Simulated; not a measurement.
# Ho3Mn3SiGa2, PBE: a self-consistent calculation at fixed positions

Program: an electronic-structure code (development build), plane waves with its own PAW datasets. The cell is a known structure type with other elements put in, then strained and with its atoms displaced. It was generated, and needn't be a real material.

## Input

Lengths are in Å, energies in eV and positions fractional. Keys for the starting density, mixing and convergence are left out.

```yaml
crystal:
  lattice:
    - [7.024132, -0.003237, 0.067632]
    - [-3.514869, 6.118714, -0.222211]
    - [0.041353, -0.133014, 4.431568]
  atoms:
    - { symbol: Ho, position: [0.519084, 0.978723, 0.545069] }
    - { symbol: Ho, position: [0.437968, 0.411355, 0.48786] }
    - { symbol: Ho, position: [0.0364, 0.576931, 0.47964] }
    - { symbol: Mn, position: [0.270129, 0.030901, 0.002639] }
    - { symbol: Mn, position: [0.781417, 0.799186, 0.970914] }
    - { symbol: Mn, position: [0.016102, 0.242118, 0.018343] }
    - { symbol: Si, position: [0.009204, 0.007199, 0.533692] }
    - { symbol: Ga, position: [0.339559, 0.70302, 0.046522] }
    - { symbol: Ga, position: [0.651842, 0.324979, 0.964551] }
kpoints:
  mp_grid: { grid: [3, 3, 4], shift: [0.0, 0.0, 0.5] }
magnetization:
  spin_polarized: false
scf:
  occupations: { method: fermi_dirac }
  lower_state_search: "off"
hamiltonian:
  pseudopotentials: { kind: paw }
  xc: pbe
basis:
  ecutwfc: 420
```

## Result

- Free energy: -53847.1119 eV per cell, -5983.0124 eV per atom (its zero depends on the PAW datasets)
- Energy extrapolated to zero smearing: -53845.9712 eV per cell
- Valence electrons: 138
- k-points at the start of the run: 18
- Spin: not polarised

Electrons near each atom are the smooth valence density's integral over a sphere (radii in Å: Ho 1.40, Mn 1.40, Si 1.40, Ga 1.40). The spheres may overlap, only waves up to 11 Å⁻¹ are summed, and the values aren't ionic charges.

| Atom | Electrons |
|---|---|
| Ho 1 | 19.06 |
| Ho 2 | 18.93 |
| Ho 3 | 18.98 |
| Mn 4 | 14.38 |
| Mn 5 | 14.13 |
| Mn 6 | 14.15 |
| Si 7 | 3.14 |
| Ga 8 | 12.22 |
| Ga 9 | 12.16 |

Long-wave Fourier components of the smooth valence density, as its integral over the cell times exp(-iG·r), in electrons:

| h k l | d, Å | Re | Im |
|---|---|---|---|
| 0 1 0 | 6.109 | -1.30 | -1.33 |
| 1 -1 0 | 6.089 | -11.3 | -3.27 |
| 1 0 0 | 6.089 | -13.1 | -11.1 |
| 0 0 1 | 4.425 | 6.78 | 1.68 |
| 0 1 -1 | 3.692 | 17.2 | -10.9 |
| 1 -1 1 | 3.662 | 18.5 | 2.11 |
| 1 0 -1 | 3.603 | 21.6 | 11.2 |
| 1 0 1 | 3.556 | 5.49 | 0.58 |
| 1 -2 0 | 3.523 | 2.93 | 10.5 |
| 1 1 0 | 3.523 | -10.9 | 3.83 |
| 2 -1 0 | 3.512 | -2.04 | 16.6 |
| 1 -1 -1 | 3.503 | 11.6 | 2.55 |
| 0 1 1 | 3.484 | 19.1 | 4.15 |
| 0 2 0 | 3.054 | 5.84 | 7.93 |

This state isn't known to be the ground state.
